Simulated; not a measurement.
# Ca2B4Rh4, a composed functional: a self-consistent calculation at fixed positions

Program: an electronic-structure code (development build), plane waves with its own PAW datasets. The cell matches entry 7209444 of the Crystallography Open Database, at 1.036 times its volume per atom.

## Input

Lengths are in Å, energies in eV and positions fractional. Keys for the starting density, mixing and convergence are left out.

```yaml
crystal:
  lattice:
    - [0.0, 4.67545384, 2.95100074]
    - [5.36665189, 0.0, 2.95100074]
    - [5.36665189, 4.67545384, 0.0]
  atoms:
    - { symbol: Ca, position: [0.0, 0.0, 0.0] }
    - { symbol: Ca, position: [0.25, 0.25, 0.25] }
    - { symbol: B, position: [0.3245, 0.6755, 0.3245] }
    - { symbol: B, position: [0.6755, 0.3245, 0.6755] }
    - { symbol: B, position: [0.9255, 0.5745, 0.9255] }
    - { symbol: B, position: [0.5745, 0.9255, 0.5745] }
    - { symbol: Rh, position: [0.6293, 0.3707, 0.3707] }
    - { symbol: Rh, position: [0.3707, 0.6293, 0.6293] }
    - { symbol: Rh, position: [0.6207, 0.8793, 0.8793] }
    - { symbol: Rh, position: [0.8793, 0.6207, 0.6207] }
kpoints:
  mp_grid: { grid: [4, 4, 4], shift: [0.5, 0.5, 0.0] }
magnetization:
  spin_polarized: false
scf:
  occupations: { method: fermi_dirac, width: 0.1331 }
  lower_state_search: "off"
hamiltonian:
  pseudopotentials: { kind: paw }
  xc: { exchange: pbe, correlation: pbe }
basis:
  ecutwfc: 420
```

## Result

- Free energy: -29875.0718 eV per cell, -2987.5072 eV per atom (its zero depends on the PAW datasets)
- Energy extrapolated to zero smearing: -29874.9987 eV per cell
- Valence electrons: 100
- k-points at the start of the run: 15
- Spin: not polarised

Electrons near each atom are the smooth valence density's integral over a sphere (radii in Å: Ca 1.40, B 1.15, Rh 1.40). The spheres may overlap, only waves up to 11 Å⁻¹ are summed, and the values aren't ionic charges.

| Atom | Electrons |
|---|---|
| Ca 1 | 8.44 |
| Ca 2 | 8.44 |
| B 3 | 2.98 |
| B 4 | 2.98 |
| B 5 | 2.98 |
| B 6 | 2.98 |
| Rh 7 | 16.69 |
| Rh 8 | 16.69 |
| Rh 9 | 16.69 |
| Rh 10 | 16.69 |

Long-wave Fourier components of the smooth valence density, as its integral over the cell times exp(-iG·r), in electrons:

| h k l | d, Å | Re | Im |
|---|---|---|---|
| 0 0 1 | 4.526 | -13.4 | 13.4 |
| 0 1 0 | 4.526 | -13.4 | 13.4 |
| 1 0 0 | 4.526 | -13.4 | 13.4 |
| 1 1 1 | 4.526 | -13.4 | -13.4 |
| 1 1 2 | 3.525 | 5.89 | 0.00 |
| 1 -1 0 | 3.525 | 5.89 | 0.00 |
| 0 2 1 | 2.908 | 20.2 | 20.2 |
| 1 2 2 | 2.908 | 20.2 | -20.2 |
| 1 -1 -1 | 2.908 | 20.2 | 20.2 |
| 0 1 2 | 2.908 | 20.2 | 20.2 |
| 0 2 2 | 2.683 | -23.6 | 0.00 |
| 1 0 2 | 2.670 | -6.02 | -6.02 |
| 2 0 1 | 2.670 | -6.02 | -6.02 |
| 2 1 2 | 2.670 | -6.02 | 6.02 |

This state isn't known to be the ground state.
